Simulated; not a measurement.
# TbS2Rb, revPBE +U with spin-orbit coupling: a self-consistent calculation at fixed positions

Program: an electronic-structure code (development build), plane waves with its own PAW datasets. The cell is a known structure type with other elements put in, at an estimated volume. It was generated, and needn't be a real material.

## Input

Lengths are in Å, energies in eV and positions fractional. Keys for the starting density, mixing and convergence are left out.

```yaml
crystal:
  lattice:
    - [2.051763, 3.553753, 0.0]
    - [-2.051763, 3.553753, 0.0]
    - [0.0, -2.369169, 7.740153]
  atoms:
    - { symbol: Tb, position: [0.5, 0.5, 0.5], spin: 6, spin_axis: [0.0, -0.29268, 0.95621] }
    - { symbol: S, position: [0.2309, 0.2309, 0.6927] }
    - { symbol: S, position: [0.7691, 0.7691, 0.3073] }
    - { symbol: Rb, position: [0.0, 0.0, 0.0] }
kpoints:
  mp_grid: { grid: [5, 5, 3], shift: [0.0, 0.0, 0.0] }
magnetization:
  noncollinear: true
  spin_orbit: true
scf:
  occupations: { method: fermi_dirac }
hamiltonian:
  pseudopotentials: { kind: paw_fr }
  xc: revpbe
  hubbard:
    projectors: all-electron-ortho-atomic
    sites: [{ species: Tb, l: f, u_eff: 6.81 }]
basis:
  ecutwfc: 420
```

## Result

- Free energy: -15051.3602 eV per cell, -3762.8401 eV per atom (its zero depends on the PAW datasets)
- Energy extrapolated to zero smearing: -15051.3602 eV per cell
- Valence electrons: 40
- k-points at the start of the run: 24
- Spin: spinor wavefunctions
- Total spin moment of the cell: about (0.0, -5.8, 1.0) μB

Electrons near each atom are the smooth valence density's integral over a sphere (radii in Å: Tb 1.40, S 1.32, Rb 1.40). The spheres may overlap, only waves up to 11 Å⁻¹ are summed, and the values aren't ionic charges. The spin moments are the program's own, under a smooth weight round each atom that overlaps its neighbours', so an atom can show some of a neighbour's spin and they needn't add up to the total.

| Atom | Electrons | Spin moment (x, y, z), μB |
|---|---|---|
| Tb 1 | 16.60 | 0.00, -5.65, 0.92 |
| S 2 | 5.39 | 0.00, 0.02, 0.00 |
| S 3 | 5.39 | 0.00, 0.02, 0.00 |
| Rb 4 | 7.48 | 0.00, 0.00, 0.00 |

Eigenvalues of the Hubbard occupation matrices (spin and orbital together):

- Tb 1 4f: 0.00 0.00 0.00 0.01 0.01 0.01 0.99 0.99 1.00 1.00 1.00 1.00 1.00 1.00

Long-wave Fourier components of the smooth valence density, as its integral over the cell times exp(-iG·r), in electrons:

| h k l | d, Å | Re | Im |
|---|---|---|---|
| 0 0 1 | 7.740 | -13.3 | 0.00 |
| 0 0 2 | 3.870 | 13.1 | 0.00 |
| 0 1 0 | 3.513 | -6.89 | 0.00 |
| 1 0 0 | 3.513 | -6.89 | 0.00 |
| 1 1 -1 | 3.513 | -6.89 | 0.00 |
| 0 1 -1 | 3.398 | 11.0 | 0.00 |
| 1 0 -1 | 3.398 | 11.0 | 0.00 |
| 1 1 0 | 3.398 | 11.0 | 0.00 |
| 0 1 1 | 3.031 | 20.7 | 0.00 |
| 1 0 1 | 3.031 | 20.7 | 0.00 |
| 1 1 -2 | 3.031 | 20.7 | 0.00 |
| 0 1 -2 | 2.822 | -4.37 | 0.00 |
| 1 0 -2 | 2.822 | -4.37 | 0.00 |
| 1 1 1 | 2.822 | -4.37 | 0.00 |

This state isn't known to be the ground state. An open f shell has many self-consistent states, and a run often ends in a higher one.
